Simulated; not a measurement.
# CdBa2, PBE: a self-consistent calculation at fixed positions

Program: an electronic-structure code (development build), plane waves with its own PAW datasets. The cell is strained, with displaced atoms. It was generated, and needn't be a real material.

## Input

Lengths are in Å, energies in eV and positions fractional. Keys for the starting density, mixing and convergence are left out.

```yaml
crystal:
  lattice:
    - [-0.02703, 4.333632, 0.036816]
    - [4.333755, -0.02703, -0.017632]
    - [2.184729, 2.087805, -7.439778]
  atoms:
    - { symbol: Cd, position: [0.000188, 0.002215, 0.004631] }
    - { symbol: Ba, position: [0.366623, 0.35653, 0.264061] }
    - { symbol: Ba, position: [0.60708, 0.603403, 0.748367] }
kpoints:
  mp_grid: { grid: [4, 4, 3], shift: [0.0, 0.0, 0.0] }
magnetization:
  spin_polarized: false
scf:
  occupations: { method: fermi_dirac }
  lower_state_search: "off"
hamiltonian:
  pseudopotentials: { kind: paw }
  xc: pbe
basis:
  ecutwfc: 420
```

## Result

- Free energy: -20154.2458 eV per cell, -6718.0819 eV per atom (its zero depends on the PAW datasets)
- Energy extrapolated to zero smearing: -20154.1791 eV per cell
- Valence electrons: 40
- k-points at the start of the run: 26
- Spin: not polarised

Electrons near each atom are the smooth valence density's integral over a sphere (radii in Å: Cd 1.40, Ba 1.40). The spheres may overlap, only waves up to 11 Å⁻¹ are summed, and the values aren't ionic charges.

| Atom | Electrons |
|---|---|
| Cd 1 | 18.72 |
| Ba 2 | 7.35 |
| Ba 3 | 7.35 |

Long-wave Fourier components of the smooth valence density, as its integral over the cell times exp(-iG·r), in electrons:

| h k l | d, Å | Re | Im |
|---|---|---|---|
| 0 0 1 | 7.448 | 17.9 | -0.51 |
| 1 0 0 | 4.180 | 8.31 | -0.67 |
| 0 1 1 | 4.170 | 8.97 | -1.31 |
| 0 1 0 | 4.152 | 8.49 | -1.18 |
| 1 0 1 | 4.141 | 9.12 | -0.79 |
| 0 0 2 | 3.724 | 5.89 | -0.16 |
| 1 0 -1 | 3.293 | 19.9 | 1.08 |
| 0 1 2 | 3.278 | 20.3 | -0.74 |
| 0 1 -1 | 3.252 | 19.7 | 1.14 |
| 1 0 2 | 3.237 | 20.2 | -0.81 |
| 1 -1 0 | 3.083 | 20.8 | -0.13 |
| 1 1 1 | 3.045 | 20.4 | 0.57 |
| 1 -1 -1 | 2.867 | 12.7 | 0.55 |
| 1 -1 1 | 2.831 | 12.3 | -0.17 |

This state isn't known to be the ground state.
